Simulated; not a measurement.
# IrBaSr3, r2SCAN: a self-consistent calculation at fixed positions

Program: an electronic-structure code (development build), plane waves with its own PAW datasets. The cell is a known structure type with other elements put in, at an estimated volume. It was generated, and needn't be a real material.

## Input

Lengths are in Å, energies in eV and positions fractional. Keys for the starting density, mixing and convergence are left out.

```yaml
crystal:
  lattice:
    - [5.09527844, 0.0, 0.0]
    - [0.0, 5.09527844, 0.0]
    - [0.0, 0.0, 5.09527844]
  atoms:
    - { symbol: Ir, position: [0.0, 0.0, 0.0] }
    - { symbol: Ba, position: [0.5, 0.5, 0.5] }
    - { symbol: Sr, position: [0.5, 0.0, 0.0] }
    - { symbol: Sr, position: [0.0, 0.5, 0.0] }
    - { symbol: Sr, position: [0.0, 0.0, 0.5] }
kpoints:
  mp_grid: { grid: [4, 4, 4], shift: [0.0, 0.0, 0.0] }
magnetization:
  spin_polarized: false
scf:
  occupations: { method: gaussian, width: 0.0441 }
  lower_state_search: "off"
hamiltonian:
  pseudopotentials: { kind: paw }
  xc: r2scan
basis:
  ecutwfc: 500
```

## Result

- Free energy: -28573.7774 eV per cell, -5714.7555 eV per atom (its zero depends on the PAW datasets)
- Energy extrapolated to zero smearing: -28573.7767 eV per cell
- Valence electrons: 57
- k-points at the start of the run: 10
- Spin: not polarised

Electrons near each atom are the smooth valence density's integral over a sphere (radii in Å: Ir 1.40, Ba 1.40, Sr 1.40). The spheres may overlap, only waves up to 11 Å⁻¹ are summed, and the values aren't ionic charges.

| Atom | Electrons |
|---|---|
| Ir 1 | 16.63 |
| Ba 2 | 7.49 |
| Sr 3 | 8.51 |
| Sr 4 | 8.51 |
| Sr 5 | 8.51 |

Long-wave Fourier components of the smooth valence density, as its integral over the cell times exp(-iG·r), in electrons:

| h k l | d, Å | Re | Im |
|---|---|---|---|
| 0 0 1 | 5.095 | 15.0 | 0.00 |
| 0 1 0 | 5.095 | 15.0 | 0.00 |
| 1 0 0 | 5.095 | 15.0 | 0.00 |
| 0 1 1 | 3.603 | 10.7 | 0.00 |
| 0 1 -1 | 3.603 | 10.7 | 0.00 |
| 1 0 1 | 3.603 | 10.7 | 0.00 |
| 1 0 -1 | 3.603 | 10.7 | 0.00 |
| 1 1 0 | 3.603 | 10.7 | 0.00 |
| 1 -1 0 | 3.603 | 10.7 | 0.00 |
| 1 1 1 | 2.942 | -6.75 | 0.00 |
| 1 1 -1 | 2.942 | -6.75 | 0.00 |
| 1 -1 1 | 2.942 | -6.75 | 0.00 |
| 1 -1 -1 | 2.942 | -6.75 | 0.00 |
| 0 0 2 | 2.548 | 22.1 | 0.00 |

This state isn't known to be the ground state.
